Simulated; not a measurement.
# Hg2Y2, PBE: a self-consistent calculation at fixed positions

Program: an electronic-structure code (development build), plane waves with its own PAW datasets. The cell is a known structure type with other elements put in, then strained and with its atoms displaced. It was generated, and needn't be a real material.

## Input

Lengths are in Å, energies in eV and positions fractional. Keys for the starting density, mixing and convergence are left out.

```yaml
crystal:
  lattice:
    - [0.004523, 3.859764, 3.902082]
    - [3.971503, -0.024411, 3.931015]
    - [3.999987, 3.917182, -0.052895]
  atoms:
    - { symbol: Hg, position: [0.491066, 0.502774, 0.504895] }
    - { symbol: Hg, position: [0.77145, 0.73269, 0.764596] }
    - { symbol: "Y", position: [0.024613, 0.99151, 0.988485] }
    - { symbol: "Y", position: [0.224415, 0.248598, 0.25668] }
kpoints:
  mp_grid: { grid: [4, 4, 4], shift: [0.0, 0.5, 0.0] }
magnetization:
  spin_polarized: false
scf:
  occupations: { method: fermi_dirac }
  lower_state_search: "off"
hamiltonian:
  pseudopotentials: { kind: paw }
  xc: pbe
basis:
  ecutwfc: 420
```

## Result

- Free energy: -35324.0874 eV per cell, -8831.0218 eV per atom (its zero depends on the PAW datasets)
- Energy extrapolated to zero smearing: -35324.0078 eV per cell
- Valence electrons: 62
- k-points at the start of the run: 32
- Spin: not polarised

Electrons near each atom are the smooth valence density's integral over a sphere (radii in Å: Hg 1.40, Y 1.40). The spheres may overlap, only waves up to 11 Å⁻¹ are summed, and the values aren't ionic charges.

| Atom | Electrons |
|---|---|
| Hg 1 | 18.49 |
| Hg 2 | 18.49 |
| Y 3 | 8.79 |
| Y 4 | 8.78 |

Long-wave Fourier components of the smooth valence density, as its integral over the cell times exp(-iG·r), in electrons:

| h k l | d, Å | Re | Im |
|---|---|---|---|
| 0 0 1 | 4.606 | -7.50 | 9.64 |
| 0 1 0 | 4.562 | -10.3 | 9.23 |
| 1 1 1 | 4.523 | -11.5 | -8.92 |
| 1 0 0 | 4.516 | -5.30 | 6.49 |
| 0 1 1 | 3.983 | -0.07 | 0.12 |
| 1 1 0 | 3.942 | 0.06 | -0.89 |
| 1 0 1 | 3.900 | 0.40 | 2.37 |
| 1 0 -1 | 2.810 | 32.9 | 0.40 |
| 0 1 -1 | 2.802 | 32.7 | 2.64 |
| 1 1 2 | 2.798 | 32.6 | -2.09 |
| 1 2 1 | 2.794 | 32.8 | 0.54 |
| 1 -1 0 | 2.775 | 32.2 | -2.21 |
| 2 1 1 | 2.744 | 31.7 | -1.66 |
| 0 1 2 | 2.409 | -6.55 | -4.47 |

This state isn't known to be the ground state.
